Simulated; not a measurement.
# Fe2O6Ba2, r2SCAN: a self-consistent calculation at fixed positions

Program: an electronic-structure code (development build), plane waves with its own PAW datasets. The cell matches entry 4124844 of the Crystallography Open Database, at 1.019 times its volume per atom.

## Input

Lengths are in Å, energies in eV and positions fractional. Keys for the starting density, mixing and convergence are left out.

```yaml
crystal:
  lattice:
    - [4.0454594, 4.0454594, 0.0]
    - [4.0454594, -4.0454594, 0.0]
    - [0.0, 0.0, 4.0454594]
  atoms:
    - { symbol: Fe, position: [0.0, 0.5, 0.5], spin: -0.12 }
    - { symbol: Fe, position: [0.5, 0.0, 0.5], spin: -0.12 }
    - { symbol: O, position: [0.0, 0.5, 0.0] }
    - { symbol: O, position: [0.5, 0.0, 0.0] }
    - { symbol: O, position: [0.25, 0.75, 0.5] }
    - { symbol: O, position: [0.75, 0.25, 0.5] }
    - { symbol: O, position: [0.25, 0.25, 0.5] }
    - { symbol: O, position: [0.75, 0.75, 0.5] }
    - { symbol: Ba, position: [0.0, 0.0, 0.0] }
    - { symbol: Ba, position: [0.5, 0.5, 0.0] }
kpoints:
  mp_grid: { grid: [3, 3, 5], shift: [0.5, 0.5, 0.5] }
magnetization:
  spin_polarized: true
scf:
  occupations: { method: gaussian, width: 0.0471 }
  lower_state_search: "off"
hamiltonian:
  pseudopotentials: { kind: paw }
  xc: r2scan
basis:
  ecutwfc: 500
```

## Result

- Free energy: -24318.2021 eV per cell, -2431.8202 eV per atom (its zero depends on the PAW datasets)
- Valence electrons: 88
- Spin: collinear
- Total spin moment of the cell: about -8.0 μB

Electrons near each atom are the smooth valence density's integral over a sphere (radii in Å: Fe 1.40, O 0.95, Ba 1.40). The spheres may overlap, only waves up to 11 Å⁻¹ are summed, and the values aren't ionic charges. The spin moments are the program's own, from other spheres that don't overlap.

| Atom | Electrons | Spin moment, μB |
|---|---|---|
| Fe 1 | 15.73 | -3.40 |
| Fe 2 | 15.73 | -3.40 |
| O 3 | 5.63 | -0.10 |
| O 4 | 5.63 | -0.10 |
| O 5 | 5.63 | -0.11 |
| O 6 | 5.63 | -0.11 |
| O 7 | 5.63 | -0.11 |
| O 8 | 5.63 | -0.11 |
| Ba 9 | 7.41 | -0.01 |
| Ba 10 | 7.41 | -0.01 |

Long-wave Fourier components of the smooth valence density, as its integral over the cell times exp(-iG·r), in electrons:

| h k l | d, Å | Re | Im |
|---|---|---|---|
| 0 0 1 | 4.045 | -25.2 | 0.00 |
| 1 1 0 | 4.045 | -25.2 | 0.00 |
| 1 -1 0 | 4.045 | -25.2 | 0.00 |
| 0 2 0 | 2.861 | 19.1 | 0.00 |
| 1 1 1 | 2.861 | 19.1 | 0.00 |
| 1 1 -1 | 2.861 | 19.1 | 0.00 |
| 1 -1 1 | 2.861 | 19.1 | 0.00 |
| 1 -1 -1 | 2.861 | 19.1 | 0.00 |
| 2 0 0 | 2.861 | 19.1 | 0.00 |
| 0 2 1 | 2.336 | 6.63 | 0.00 |
| 0 2 -1 | 2.336 | 6.63 | 0.00 |
| 2 0 1 | 2.336 | 6.63 | 0.00 |
| 2 0 -1 | 2.336 | 6.63 | 0.00 |
| 0 0 2 | 2.023 | 37.1 | 0.00 |

This state isn't known to be the ground state.
